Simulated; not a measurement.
# Cd4Tm4Eu4, a composed functional: a self-consistent calculation at fixed positions

Program: an electronic-structure code (development build), plane waves with its own PAW datasets. The cell is a known structure type with other elements put in, at an estimated volume. It was generated, and needn't be a real material.

## Input

Lengths are in Å, energies in eV and positions fractional. Keys for the starting density, mixing and convergence are left out.

```yaml
crystal:
  lattice:
    - [7.712669, 0.0, 0.0]
    - [0.0, 4.547569, 0.0]
    - [0.0, 0.0, 8.930731]
  atoms:
    - { symbol: Cd, position: [0.14035, 0.25, 0.06277] }
    - { symbol: Cd, position: [0.35965, 0.75, 0.56277] }
    - { symbol: Cd, position: [0.64035, 0.25, 0.43723] }
    - { symbol: Cd, position: [0.85965, 0.75, 0.93723] }
    - { symbol: Tm, position: [0.2651, 0.25, 0.37271] }
    - { symbol: Tm, position: [0.2349, 0.75, 0.87271] }
    - { symbol: Tm, position: [0.7651, 0.25, 0.12729] }
    - { symbol: Tm, position: [0.7349, 0.75, 0.62729] }
    - { symbol: Eu, position: [0.033, 0.25, 0.68027] }
    - { symbol: Eu, position: [0.467, 0.75, 0.18027] }
    - { symbol: Eu, position: [0.533, 0.25, 0.81973] }
    - { symbol: Eu, position: [0.967, 0.75, 0.31973] }
kpoints:
  mp_grid: { grid: [3, 4, 2], shift: [0.5, 0.0, 0.5] }
magnetization:
  spin_polarized: false
scf:
  occupations: { method: methfessel_paxton, width: 0.0188 }
hamiltonian:
  pseudopotentials: { kind: paw }
  xc: { exchange: r2scan, correlation: pbe }
basis:
  ecutwfc: 500
```

## Result

- Free energy: -119835.0913 eV per cell, -9986.2576 eV per atom (its zero depends on the PAW datasets)
- Energy extrapolated to zero smearing: -119835.0920 eV per cell
- Valence electrons: 240
- k-points at the start of the run: 12 (the crystal's symmetry wasn't imposed)
- Spin: not polarised

Electrons near each atom are the smooth valence density's integral over a sphere (radii in Å: Cd 1.40, Tm 1.40, Eu 1.40). The spheres may overlap, only waves up to 11 Å⁻¹ are summed, and the values aren't ionic charges.

| Atom | Electrons |
|---|---|
| Cd 1 | 18.91 |
| Cd 2 | 18.91 |
| Cd 3 | 18.91 |
| Cd 4 | 18.91 |
| Tm 5 | 21.02 |
| Tm 6 | 21.02 |
| Tm 7 | 21.02 |
| Tm 8 | 21.02 |
| Eu 9 | 14.75 |
| Eu 10 | 14.75 |
| Eu 11 | 14.75 |
| Eu 12 | 14.75 |

Long-wave Fourier components of the smooth valence density, as its integral over the cell times exp(-iG·r), in electrons:

| h k l | d, Å | Re | Im |
|---|---|---|---|
| 1 0 1 | 5.837 | 23.7 | 0.00 |
| 1 0 -1 | 5.837 | 23.7 | 0.00 |
| 0 0 2 | 4.465 | 11.9 | 0.00 |
| 0 1 1 | 4.052 | -33.4 | 0.00 |
| 0 1 -1 | 4.052 | 33.4 | 0.00 |
| 1 0 2 | 3.864 | 29.6 | 0.00 |
| 1 0 -2 | 3.864 | -29.6 | 0.00 |
| 2 0 0 | 3.856 | -39.6 | 0.00 |
| 1 1 1 | 3.587 | 8.85 | 0.00 |
| 1 1 -1 | 3.587 | 8.80 | 0.00 |
| 1 -1 1 | 3.587 | -8.80 | 0.00 |
| 1 -1 -1 | 3.587 | -8.85 | 0.00 |
| 2 0 1 | 3.540 | 2.60 | 0.00 |
| 2 0 -1 | 3.540 | -2.60 | 0.00 |

This state isn't known to be the ground state.
